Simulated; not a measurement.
# As2KRu2, HSE06: a self-consistent calculation at fixed positions

Program: an electronic-structure code (development build), plane waves with its own PAW datasets. The cell is a known structure type with other elements put in, at an estimated volume. It was generated, and needn't be a real material.

## Input

Lengths are in Å, energies in eV and positions fractional. Keys for the starting density, mixing and convergence are left out.

```yaml
crystal:
  lattice:
    - [0.0, 4.25560238, 0.0]
    - [4.25560238, 0.0, 0.0]
    - [2.12780119, 2.12780119, -5.87480001]
  atoms:
    - { symbol: As, position: [0.375, 0.375, 0.25] }
    - { symbol: As, position: [0.625, 0.625, 0.75] }
    - { symbol: K, position: [0.0, 0.0, 0.0] }
    - { symbol: Ru, position: [0.75, 0.25, 0.5], spin: 2.0 }
    - { symbol: Ru, position: [0.25, 0.75, 0.5], spin: 2.0 }
kpoints:
  mp_grid: { grid: [3, 3, 2], shift: [0, 0, 0] }
magnetization:
  spin_polarized: true
scf:
  occupations: { method: fermi_dirac }
hamiltonian:
  pseudopotentials: { kind: paw }
  xc: hse06
basis:
  ecutwfc: 420
```

## Result

The hybrid ran on the mesh above. Its free energy and density were then corrected to a 5×5×3 mesh, by adding the change that a PBE run showed between the two meshes.

- Free energy: -23014.7406 eV per cell, -4602.9481 eV per atom (its zero depends on the PAW datasets)
- Valence electrons: 71
- k-points at the start of the run: 8
- Spin: collinear
- Total spin moment of the cell: about 0.3 μB

Electrons near each atom are the smooth valence density's integral over a sphere (radii in Å: As 1.40, K 1.40, Ru 1.40). The spheres may overlap, only waves up to 11 Å⁻¹ are summed, and the values aren't ionic charges. The spin moments are the program's own, from other spheres that don't overlap.

| Atom | Electrons | Spin moment, μB |
|---|---|---|
| As 1 | 14.11 | 0.00 |
| As 2 | 14.11 | 0.00 |
| K 3 | 7.87 | 0.00 |
| Ru 4 | 15.03 | 0.13 |
| Ru 5 | 15.03 | 0.13 |

Long-wave Fourier components of the smooth valence density, as its integral over the cell times exp(-iG·r), in electrons:

| h k l | d, Å | Re | Im |
|---|---|---|---|
| 0 0 1 | 5.875 | -20.4 | 0.00 |
| 0 1 0 | 4.001 | -10.3 | 0.00 |
| 0 1 1 | 4.001 | -10.3 | 0.00 |
| 1 0 0 | 4.001 | -10.3 | 0.00 |
| 1 0 1 | 4.001 | -10.3 | 0.00 |
| 1 1 1 | 3.009 | 5.79 | 0.00 |
| 1 -1 0 | 3.009 | 5.79 | 0.00 |
| 0 0 2 | 2.937 | 3.91 | 0.00 |
| 0 1 2 | 2.882 | 18.6 | 0.00 |
| 0 1 -1 | 2.882 | 18.6 | 0.00 |
| 1 0 2 | 2.882 | 18.6 | 0.00 |
| 1 0 -1 | 2.882 | 18.6 | 0.00 |
| 1 1 0 | 2.678 | 21.7 | 0.00 |
| 1 1 2 | 2.678 | 21.7 | 0.00 |

This state isn't known to be the ground state.
